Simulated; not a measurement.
# Sc2H4, HSE06: a self-consistent calculation at fixed positions

Program: an electronic-structure code (development build), plane waves with its own PAW datasets. The cell is strained, with displaced atoms. It was generated, and needn't be a real material.

## Input

Lengths are in Å, energies in eV and positions fractional. Keys for the starting density, mixing and convergence are left out.

```yaml
crystal:
  lattice:
    - [-2.37164, -0.042124, 2.430998]
    - [2.443199, -0.071442, 2.502557]
    - [-0.029317, 4.897206, -0.113566]
  atoms:
    - { symbol: Sc, position: [0.003741, 0.946462, 0.994029] }
    - { symbol: Sc, position: [0.483066, 0.505871, 0.54063] }
    - { symbol: H, position: [0.012505, 0.447469, 0.273536] }
    - { symbol: H, position: [0.498382, 0.974727, 0.7979] }
    - { symbol: H, position: [0.024533, 0.555079, 0.752305] }
    - { symbol: H, position: [0.482203, 0.986092, 0.267551] }
kpoints:
  mp_grid: { grid: [3, 3, 2], shift: [0, 0, 0] }
magnetization:
  spin_polarized: false
scf:
  occupations: { method: fermi_dirac, width: 0.0416 }
hamiltonian:
  pseudopotentials: { kind: paw }
  xc: hse06
basis:
  ecutwfc: 420
```

## Result

The hybrid ran on the mesh above. Its free energy and density were then corrected to a 5×5×4 mesh, by adding the change that a PBE run showed between the two meshes.

- Free energy: -4339.1566 eV per cell, -723.1928 eV per atom (its zero depends on the PAW datasets)
- Valence electrons: 26
- k-points at the start of the run: 10
- Spin: not polarised

Electrons near each atom are the smooth valence density's integral over a sphere (radii in Å: Sc 1.40, H 0.66). The spheres may overlap, only waves up to 11 Å⁻¹ are summed, and the values aren't ionic charges.

| Atom | Electrons |
|---|---|
| Sc 1 | 9.61 |
| Sc 2 | 9.53 |
| H 3 | 0.68 |
| H 4 | 0.73 |
| H 5 | 0.76 |
| H 6 | 0.68 |

Long-wave Fourier components of the smooth valence density, as its integral over the cell times exp(-iG·r), in electrons:

| h k l | d, Å | Re | Im |
|---|---|---|---|
| 0 0 1 | 4.893 | 0.32 | 2.45 |
| 0 1 0 | 3.494 | -0.32 | 2.88 |
| 1 0 0 | 3.394 | 0.04 | -1.21 |
| 0 1 -1 | 2.900 | 12.5 | 3.21 |
| 1 0 -1 | 2.821 | 11.2 | 1.71 |
| 0 1 1 | 2.791 | 10.7 | 0.47 |
| 1 0 1 | 2.759 | 11.2 | -0.73 |
| 1 1 0 | 2.464 | 7.78 | 1.91 |
| 0 0 2 | 2.446 | 7.33 | -1.44 |
| 1 -1 0 | 2.406 | 7.43 | -0.87 |
| 1 1 -1 | 2.243 | 0.51 | -0.27 |
| 1 -1 1 | 2.169 | 0.00 | -0.98 |
| 1 1 1 | 2.161 | -0.65 | 2.40 |
| 1 -1 -1 | 2.150 | -0.26 | -3.41 |

This state isn't known to be the ground state.
